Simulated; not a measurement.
# GeClO, a composed functional: a self-consistent calculation at fixed positions

Program: an electronic-structure code (development build), plane waves with its own PAW datasets. The system is an isolated atom, molecule or cluster in a periodic box.

## Input

Lengths are in Å, energies in eV and positions fractional. Keys for the starting density, mixing and convergence are left out.

```yaml
crystal:
  lattice:
    - [8.393703, 0.0, 0.0]
    - [0.0, 11.803079, 0.0]
    - [0.0, 0.0, 8.223146]
  atoms:
    - { symbol: Ge, position: [0.499034857, 0.515562101, 0.508334219] }
    - { symbol: Cl, position: [0.468073561, 0.332868254, 0.477781917] }
    - { symbol: O, position: [0.531926439, 0.667131746, 0.522218083] }
kpoints:
  mp_grid: { grid: [1, 1, 1], shift: [0.0, 0.0, 0.0] }
magnetization:
  spin_polarized: true
scf:
  occupations: { method: cold, width: 0.0176 }
hamiltonian:
  pseudopotentials: { kind: paw }
  xc: { exchange: { rpbe: 0.46, pbe: 0.54 }, correlation: pbe }
basis:
  ecutwfc: 420
```

## Result

- Free energy: -5944.6906 eV per cell, -1981.5635 eV per atom (its zero depends on the PAW datasets)
- Energy extrapolated to zero smearing: -5944.6906 eV per cell
- Valence electrons: 27
- k-points at the start of the run: 1
- Spin: collinear
- Total spin moment of the cell: about -1.0 μB

Electrons near each atom are the smooth valence density's integral over a sphere (radii in Å: Ge 1.40, Cl 1.28, O 0.95). The spheres may overlap, only waves up to 11 Å⁻¹ are summed, and the values aren't ionic charges. The spin moments are the program's own, from other spheres that don't overlap.

| Atom | Electrons | Spin moment, μB |
|---|---|---|
| Ge 1 | 12.99 | -0.07 |
| Cl 2 | 6.17 | -0.20 |
| O 3 | 5.41 | -0.37 |

Long-wave Fourier components of the smooth valence density, as its integral over the cell times exp(-iG·r), in electrons:

| h k l | d, Å | Re | Im |
|---|---|---|---|
| 0 1 0 | 11.803 | -19.5 | 0.79 |
| 1 0 0 | 8.394 | -25.0 | -0.16 |
| 0 0 1 | 8.223 | -25.1 | 0.62 |
| 1 1 0 | 6.840 | 16.2 | -0.88 |
| 1 -1 0 | 6.840 | 20.3 | 1.10 |
| 0 1 1 | 6.747 | 16.7 | -1.62 |
| 0 1 -1 | 6.747 | 19.8 | -0.36 |
| 0 2 0 | 5.902 | 5.87 | -2.21 |
| 1 0 1 | 5.874 | 23.0 | -0.53 |
| 1 0 -1 | 5.874 | 23.7 | 0.73 |
| 1 1 1 | 5.259 | -13.7 | 1.70 |
| 1 1 -1 | 5.259 | -16.8 | 0.46 |
| 1 -1 1 | 5.259 | -20.3 | -0.61 |
| 1 -1 -1 | 5.259 | -17.8 | -1.85 |

This state isn't known to be the ground state.
